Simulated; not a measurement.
# Cs3Mn2O8, PBE +U: a self-consistent calculation at fixed positions

Program: an electronic-structure code (development build), plane waves with its own PAW datasets. The cell is a known structure type with other elements put in, at an estimated volume. It was generated, and needn't be a real material.

## Input

Lengths are in Å, energies in eV and positions fractional. Keys for the starting density, mixing and convergence are left out.

```yaml
crystal:
  lattice:
    - [6.01397938, 0.0, 0.0]
    - [-3.00698969, 5.20826408, 0.0]
    - [-3.00698969, 1.73608836, 7.40952852]
  atoms:
    - { symbol: Cs, position: [0.0, 0.0, 0.0] }
    - { symbol: Cs, position: [0.79487, 0.20513, 0.3846] }
    - { symbol: Cs, position: [0.20513, 0.79487, 0.6154] }
    - { symbol: Mn, position: [0.40732, 0.59268, 0.22197] }
    - { symbol: Mn, position: [0.59268, 0.40732, 0.77803] }
    - { symbol: O, position: [0.75781, 0.72709, 0.30363] }
    - { symbol: O, position: [0.27291, 0.72709, 0.30363] }
    - { symbol: O, position: [0.27291, 0.24219, 0.30363] }
    - { symbol: O, position: [0.72709, 0.75781, 0.69637] }
    - { symbol: O, position: [0.72709, 0.27291, 0.69637] }
    - { symbol: O, position: [0.24219, 0.27291, 0.69637] }
    - { symbol: O, position: [0.32819, 0.67181, 0.98458] }
    - { symbol: O, position: [0.67181, 0.32819, 0.01542] }
  symmetry: { detect: false, time_reversal: true }
kpoints:
  mp_grid: { grid: [4, 4, 3], shift: [0.0, 0.0, 0.5] }
magnetization:
  spin_polarized: true
scf:
  occupations: { method: gaussian, width: 0.0226 }
  lower_state_search: "off"
hamiltonian:
  pseudopotentials: { kind: paw }
  xc: pbe
  hubbard: { projectors: atomic, sites: [{ species: Mn, l: d, u_eff: 1.61 }] }
basis:
  ecutwfc: 420
```

## Result

- Free energy: -29344.1923 eV per cell, -2257.2456 eV per atom (its zero depends on the PAW datasets)
- Energy extrapolated to zero smearing: -29344.1915 eV per cell
- Valence electrons: 105
- k-points at the start of the run: 26
- Spin: collinear
- Total spin moment of the cell: about -1.0 μB

Electrons near each atom are the smooth valence density's integral over a sphere (radii in Å: Cs 1.40, Mn 1.40, O 0.95). The spheres may overlap, only waves up to 11 Å⁻¹ are summed, and the values aren't ionic charges. The spin moments are the program's own, from other spheres that don't overlap.

| Atom | Electrons | Spin moment, μB |
|---|---|---|
| Cs 1 | 6.73 | 0.01 |
| Cs 2 | 6.74 | 0.01 |
| Cs 3 | 6.74 | 0.01 |
| Mn 4 | 16.09 | -0.68 |
| Mn 5 | 16.09 | -0.68 |
| O 6 | 5.50 | 0.07 |
| O 7 | 5.50 | 0.07 |
| O 8 | 5.50 | 0.07 |
| O 9 | 5.50 | 0.07 |
| O 10 | 5.50 | 0.07 |
| O 11 | 5.50 | 0.07 |
| O 12 | 5.50 | 0.04 |
| O 13 | 5.50 | 0.04 |

Long-wave Fourier components of the smooth valence density, as its integral over the cell times exp(-iG·r), in electrons:

| h k l | d, Å | Re | Im |
|---|---|---|---|
| 0 0 1 | 7.410 | 1.22 | 0.00 |
| 0 1 0 | 5.071 | -19.7 | 0.00 |
| 1 0 0 | 5.071 | -19.7 | 0.00 |
| 1 -1 -1 | 5.071 | -19.7 | 0.00 |
| 0 1 1 | 4.716 | 10.8 | 0.00 |
| 1 0 -1 | 4.716 | 10.8 | 0.00 |
| 1 -1 0 | 4.716 | 10.8 | 0.00 |
| 0 1 -1 | 3.800 | -19.8 | 0.00 |
| 1 0 1 | 3.800 | -19.8 | 0.00 |
| 1 -1 -2 | 3.800 | -19.8 | 0.00 |
| 0 0 2 | 3.705 | -29.4 | 0.00 |
| 0 1 2 | 3.381 | 22.2 | 0.00 |
| 1 0 -2 | 3.381 | 22.2 | 0.00 |
| 1 -1 1 | 3.381 | 22.2 | 0.00 |

This state isn't known to be the ground state.
